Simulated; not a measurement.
# Se3, PBE: a self-consistent calculation at fixed positions

Program: an electronic-structure code (development build), plane waves with its own PAW datasets. The cell is strained, with displaced atoms. It was generated, and needn't be a real material.

## Input

Lengths are in Å, energies in eV and positions fractional. Keys for the starting density, mixing and convergence are left out.

```yaml
crystal:
  lattice:
    - [2.178749, 3.764641, -0.014543]
    - [-2.165028, 3.756718, 0.020938]
    - [-0.040255, 0.004188, 4.958672]
  atoms:
    - { symbol: Se, position: [0.230012, 0.781282, 0.326223] }
    - { symbol: Se, position: [0.002302, 0.213043, 0.675653] }
    - { symbol: Se, position: [0.778922, 0.994535, 0.99078] }
kpoints:
  mp_grid: { grid: [5, 5, 4], shift: [0.5, 0.0, 0.5] }
magnetization:
  spin_polarized: false
scf:
  occupations: { method: fermi_dirac }
  lower_state_search: "off"
hamiltonian:
  pseudopotentials: { kind: paw }
  xc: pbe
basis:
  ecutwfc: 420
```

## Result

- Free energy: -16407.1032 eV per cell, -5469.0344 eV per atom (its zero depends on the PAW datasets)
- Energy extrapolated to zero smearing: -16407.1030 eV per cell
- Valence electrons: 48
- k-points at the start of the run: 50
- Spin: not polarised

Electrons near each atom are the smooth valence density's integral over a sphere (radii in Å: Se 1.40). The spheres may overlap, only waves up to 11 Å⁻¹ are summed, and the values aren't ionic charges.

| Atom | Electrons |
|---|---|
| Se 1 | 14.97 |
| Se 2 | 15.03 |
| Se 3 | 15.04 |

Long-wave Fourier components of the smooth valence density, as its integral over the cell times exp(-iG·r), in electrons:

| h k l | d, Å | Re | Im |
|---|---|---|---|
| 0 0 1 | 4.958 | 1.17 | 0.85 |
| 1 0 0 | 3.767 | 15.9 | -0.30 |
| 1 1 0 | 3.761 | 16.6 | -0.71 |
| 0 1 0 | 3.755 | 17.4 | 0.51 |
| 1 0 -1 | 3.019 | 6.46 | 7.04 |
| 0 1 1 | 3.015 | 27.6 | 1.18 |
| 1 1 1 | 2.999 | 3.66 | 8.33 |
| 1 1 -1 | 2.994 | -12.6 | 23.1 |
| 1 0 1 | 2.981 | -13.5 | 24.1 |
| 0 1 -1 | 2.972 | -9.93 | -0.75 |
| 0 0 2 | 2.479 | -1.67 | 1.24 |
| 2 1 0 | 2.175 | -5.85 | -13.8 |
| 1 -1 0 | 2.172 | -4.19 | 13.5 |
| 1 2 0 | 2.168 | -4.45 | 12.6 |

This state isn't known to be the ground state.
